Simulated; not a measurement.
# Na4Zn2Ge2, r2SCAN: a self-consistent calculation at fixed positions

Program: an electronic-structure code (development build), plane waves with its own PAW datasets. The cell is a known structure type with other elements put in, then strained and with its atoms displaced. It was generated, and needn't be a real material.

## Input

Lengths are in Å, energies in eV and positions fractional. Keys for the starting density, mixing and convergence are left out.

```yaml
crystal:
  lattice:
    - [4.764237, -0.059703, 0.051919]
    - [-2.433823, 4.152415, -0.0824]
    - [0.105201, -0.132055, 9.338485]
  atoms:
    - { symbol: Na, position: [0.372448, 0.685168, 0.441886] }
    - { symbol: Na, position: [0.638814, 0.357319, 0.92621] }
    - { symbol: Na, position: [0.279264, 0.635253, 0.096963] }
    - { symbol: Na, position: [0.641435, 0.302553, 0.599838] }
    - { symbol: Zn, position: [0.983536, 0.968538, 0.236944] }
    - { symbol: Zn, position: [0.000264, 0.010555, 0.746152] }
    - { symbol: Ge, position: [0.356323, 0.66134, 0.762725] }
    - { symbol: Ge, position: [0.673515, 0.314822, 0.252379] }
kpoints:
  mp_grid: { grid: [5, 5, 2], shift: [0.5, 0.5, 0.5] }
magnetization:
  spin_polarized: false
scf:
  occupations: { method: fermi_dirac }
  lower_state_search: "off"
hamiltonian:
  pseudopotentials: { kind: paw }
  xc: r2scan
basis:
  ecutwfc: 500
```

## Result

- Free energy: -21212.5327 eV per cell, -2651.5666 eV per atom (its zero depends on the PAW datasets)
- Energy extrapolated to zero smearing: -21212.5270 eV per cell
- Valence electrons: 88
- k-points at the start of the run: 25
- Spin: not polarised

Electrons near each atom are the smooth valence density's integral over a sphere (radii in Å: Na 1.40, Zn 1.40, Ge 1.40). The spheres may overlap, only waves up to 11 Å⁻¹ are summed, and the values aren't ionic charges.

| Atom | Electrons |
|---|---|
| Na 1 | 8.25 |
| Na 2 | 8.30 |
| Na 3 | 8.33 |
| Na 4 | 8.32 |
| Zn 5 | 11.04 |
| Zn 6 | 11.09 |
| Ge 7 | 12.88 |
| Ge 8 | 12.83 |

Long-wave Fourier components of the smooth valence density, as its integral over the cell times exp(-iG·r), in electrons:

| h k l | d, Å | Re | Im |
|---|---|---|---|
| 0 0 1 | 9.334 | 1.29 | 0.88 |
| 0 0 2 | 4.667 | -28.5 | -3.17 |
| 1 -1 0 | 4.168 | -4.45 | 0.71 |
| 0 1 0 | 4.120 | -6.12 | 0.06 |
| 1 0 0 | 4.080 | -8.83 | 0.94 |
| 1 -1 1 | 3.853 | -6.92 | 1.90 |
| 0 1 -1 | 3.808 | 1.72 | 0.71 |
| 1 -1 -1 | 3.760 | 8.97 | -6.00 |
| 1 0 1 | 3.745 | 10.8 | -5.15 |
| 0 1 1 | 3.732 | -8.08 | -1.08 |
| 1 0 -1 | 3.732 | -4.39 | 2.52 |
| 1 -1 2 | 3.161 | -13.6 | 1.47 |
| 0 1 -2 | 3.132 | -12.6 | 2.54 |
| 0 0 3 | 3.111 | -4.88 | 0.55 |

This state isn't known to be the ground state.
